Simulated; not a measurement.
# Yb2Zn2In2, PBE0: a self-consistent calculation at fixed positions

Program: an electronic-structure code (development build), plane waves with its own PAW datasets. The cell is a known structure type with other elements put in, then strained and with its atoms displaced. It was generated, and needn't be a real material.

## Input

Lengths are in Å, energies in eV and positions fractional. Keys for the starting density, mixing and convergence are left out.

```yaml
crystal:
  lattice:
    - [2.352923, 4.087324, 0.015531]
    - [-2.360562, 4.091735, 0.00954]
    - [0.009635, 0.023277, 7.590664]
  atoms:
    - { symbol: Yb, position: [0.981412, 0.005971, 0.235614], spin: 1.0 }
    - { symbol: Yb, position: [0.031941, 0.007805, 0.764323], spin: 1.0 }
    - { symbol: Zn, position: [0.357664, 0.315275, 0.088969] }
    - { symbol: Zn, position: [0.664478, 0.696122, 0.56124] }
    - { symbol: In, position: [0.332702, 0.336065, 0.507741] }
    - { symbol: In, position: [0.664194, 0.688461, 0.980733] }
kpoints:
  mp_grid: { grid: [3, 3, 1], shift: [0, 0, 0] }
magnetization:
  spin_polarized: true
scf:
  occupations: { method: fermi_dirac }
hamiltonian:
  pseudopotentials: { kind: paw }
  xc: pbe0
basis:
  ecutwfc: 420
```

## Result

The hybrid ran on the mesh above. Its free energy and density were then corrected to a 5×5×3 mesh, by adding the change that a PBE run showed between the two meshes.

- Free energy: -45425.1415 eV per cell, -7570.8569 eV per atom (its zero depends on the PAW datasets)
- Valence electrons: 98
- k-points at the start of the run: 5
- Spin: collinear
- Total spin moment of the cell: about 1.3 μB

Electrons near each atom are the smooth valence density's integral over a sphere (radii in Å: Yb 1.40, Zn 1.40, In 1.40). The spheres may overlap, only waves up to 11 Å⁻¹ are summed, and the values aren't ionic charges. The spin moments are the program's own, from other spheres that don't overlap.

| Atom | Electrons | Spin moment, μB |
|---|---|---|
| Yb 1 | 22.12 | 0.09 |
| Yb 2 | 22.13 | 0.11 |
| Zn 3 | 11.24 | 0.07 |
| Zn 4 | 11.22 | 0.06 |
| In 5 | 11.54 | 0.06 |
| In 6 | 11.57 | 0.07 |

Long-wave Fourier components of the smooth valence density, as its integral over the cell times exp(-iG·r), in electrons:

| h k l | d, Å | Re | Im |
|---|---|---|---|
| 0 0 1 | 7.590 | 3.06 | 0.26 |
| 1 1 0 | 4.090 | 16.5 | -1.37 |
| 0 1 0 | 4.087 | 22.6 | -0.74 |
| 1 0 0 | 4.080 | 17.0 | -0.90 |
| 0 0 2 | 3.795 | -7.83 | -13.9 |
| 1 1 1 | 3.610 | 17.5 | -2.57 |
| 1 0 1 | 3.602 | 0.93 | 1.72 |
| 0 1 1 | 3.600 | -3.98 | 0.25 |
| 0 1 -1 | 3.597 | 12.4 | -0.12 |
| 1 1 -1 | 3.591 | -9.26 | 0.02 |
| 1 0 -1 | 3.586 | 4.22 | 1.08 |
| 1 1 2 | 2.790 | -38.6 | 8.16 |
| 1 0 2 | 2.786 | -44.9 | 10.2 |
| 0 1 2 | 2.782 | -44.1 | 8.34 |

This state isn't known to be the ground state.
